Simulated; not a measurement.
# As2Rh2La2, a composed functional: a self-consistent calculation at fixed positions

Program: an electronic-structure code (development build), plane waves with its own PAW datasets. The cell is strained, with displaced atoms. It was generated, and needn't be a real material.

## Input

Lengths are in Å, energies in eV and positions fractional. Keys for the starting density, mixing and convergence are left out.

```yaml
crystal:
  lattice:
    - [0.000902, 4.229047, -0.001414]
    - [4.226616, 0.000902, -0.010668]
    - [2.132805, 2.117499, -7.480179]
  atoms:
    - { symbol: As, position: [0.005818, 0.996916, 0.99811] }
    - { symbol: As, position: [0.75739, 0.25986, 0.500563] }
    - { symbol: Rh, position: [0.16755, 0.173452, 0.671378], spin: 1.0 }
    - { symbol: Rh, position: [0.90111, 0.3992, 0.17682], spin: 1.0 }
    - { symbol: La, position: [0.568622, 0.589016, 0.839503] }
    - { symbol: La, position: [0.33729, 0.83598, 0.336147] }
kpoints:
  mp_grid: { grid: [3, 3, 1], shift: [0, 0, 0] }
magnetization:
  spin_polarized: true
scf:
  occupations: { method: fermi_dirac }
hamiltonian:
  pseudopotentials: { kind: paw }
  xc: { exchange: pbesol, correlation: pbesol, exx: { coeff: 0.088 } }
basis:
  ecutwfc: 420
```

## Result

The hybrid ran on the mesh above. Its free energy and density were then corrected to a 5×5×3 mesh, by adding the change that a PBEsol run showed between the two meshes.

- Free energy: -34676.2000 eV per cell, -5779.3667 eV per atom (its zero depends on the PAW datasets)
- Valence electrons: 86
- k-points at the start of the run: 5
- Spin: collinear, with every site's spin moment under 0.01 μB

Electrons near each atom are the smooth valence density's integral over a sphere (radii in Å: As 1.40, Rh 1.40, La 1.40). The spheres may overlap, only waves up to 11 Å⁻¹ are summed, and the values aren't ionic charges.

| Atom | Electrons |
|---|---|
| As 1 | 14.34 |
| As 2 | 14.37 |
| Rh 3 | 16.43 |
| Rh 4 | 16.43 |
| La 5 | 8.16 |
| La 6 | 8.17 |

Long-wave Fourier components of the smooth valence density, as its integral over the cell times exp(-iG·r), in electrons:

| h k l | d, Å | Re | Im |
|---|---|---|---|
| 0 0 1 | 7.474 | -0.32 | -0.13 |
| 0 1 1 | 4.072 | 5.76 | 21.2 |
| 1 0 1 | 4.070 | 22.0 | -5.15 |
| 1 0 0 | 4.069 | 21.0 | 5.04 |
| 0 1 0 | 4.062 | 4.63 | -22.7 |
| 0 0 2 | 3.737 | 3.37 | -10.5 |
| 0 1 2 | 3.231 | -6.32 | -1.68 |
| 1 0 2 | 3.225 | 3.90 | -5.01 |
| 1 0 -1 | 3.223 | 0.69 | 4.33 |
| 0 1 -1 | 3.215 | -2.71 | 3.95 |
| 1 1 1 | 2.990 | 0.15 | -1.00 |
| 1 -1 0 | 2.989 | -0.06 | 0.34 |
| 1 1 2 | 2.780 | 13.0 | 22.2 |
| 1 -1 -1 | 2.778 | 14.0 | -24.0 |

This state isn't known to be the ground state.
